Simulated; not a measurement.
# Ta2O5, PBE with spin-orbit coupling: a self-consistent calculation at fixed positions

Program: an electronic-structure code (development build), plane waves with its own PAW datasets. The cell is strained, with displaced atoms. It was generated, and needn't be a real material.

## Input

Lengths are in Å, energies in eV and positions fractional. Keys for the starting density, mixing and convergence are left out.

```yaml
crystal:
  lattice:
    - [2.7466217, 2.44875305, -0.01693359]
    - [2.75142626, -2.45409552, -0.0038696]
    - [1.94582386, 0.01358971, -5.47896291]
  atoms:
    - { symbol: Ta, position: [0.23183583, 0.20468578, 0.72716875] }
    - { symbol: Ta, position: [0.79438558, 0.7800564, 0.27319448] }
    - { symbol: O, position: [0.34438854, 0.02507185, 0.07529185] }
    - { symbol: O, position: [0.96730294, 0.65755333, 0.93896609] }
    - { symbol: O, position: [0.77469869, 0.43681564, 0.6787954] }
    - { symbol: O, position: [0.6162956, 0.24098884, 0.31452495] }
    - { symbol: O, position: [0.21427398, 0.82780682, 0.50035124] }
kpoints:
  mp_grid: { grid: [5, 5, 4], shift: [0.0, 0.0, 0.0] }
magnetization:
  noncollinear: true
  spin_orbit: true
scf:
  occupations: { method: fermi_dirac }
hamiltonian:
  pseudopotentials: { kind: paw_fr }
  xc: pbe
basis:
  ecutwfc: 420
```

## Result

- Free energy: -22748.5826 eV per cell, -3249.7975 eV per atom (its zero depends on the PAW datasets)
- Energy extrapolated to zero smearing: -22748.5806 eV per cell
- Valence electrons: 56
- k-points at the start of the run: 51
- Spin: spinor wavefunctions, with every site's spin moment under 0.01 μB

Electrons near each atom are the smooth valence density's integral over a sphere (radii in Å: Ta 1.40, O 0.95). The spheres may overlap, only waves up to 11 Å⁻¹ are summed, and the values aren't ionic charges.

| Atom | Electrons |
|---|---|
| Ta 1 | 11.35 |
| Ta 2 | 11.62 |
| O 3 | 5.69 |
| O 4 | 5.69 |
| O 5 | 5.80 |
| O 6 | 5.87 |
| O 7 | 5.73 |

Long-wave Fourier components of the smooth valence density, as its integral over the cell times exp(-iG·r), in electrons:

| h k l | d, Å | Re | Im |
|---|---|---|---|
| 0 0 1 | 5.471 | -2.83 | -0.56 |
| 0 1 0 | 3.565 | 3.77 | 1.07 |
| 1 0 0 | 3.552 | 3.19 | 0.01 |
| 1 0 1 | 3.364 | 12.0 | 4.49 |
| 0 1 1 | 3.360 | 10.0 | -5.21 |
| 0 0 2 | 2.736 | -6.73 | -0.73 |
| 1 1 1 | 2.721 | -0.50 | 0.11 |
| 0 1 -1 | 2.716 | -6.19 | 7.34 |
| 1 0 -1 | 2.702 | -6.56 | -6.35 |
| 1 1 0 | 2.587 | -7.80 | -1.59 |
| 1 0 2 | 2.467 | -2.94 | -7.26 |
| 0 1 2 | 2.459 | -1.59 | 7.33 |
| 1 -1 0 | 2.451 | -0.81 | -16.9 |
| 1 1 2 | 2.310 | -3.86 | 0.51 |

This state isn't known to be the ground state.
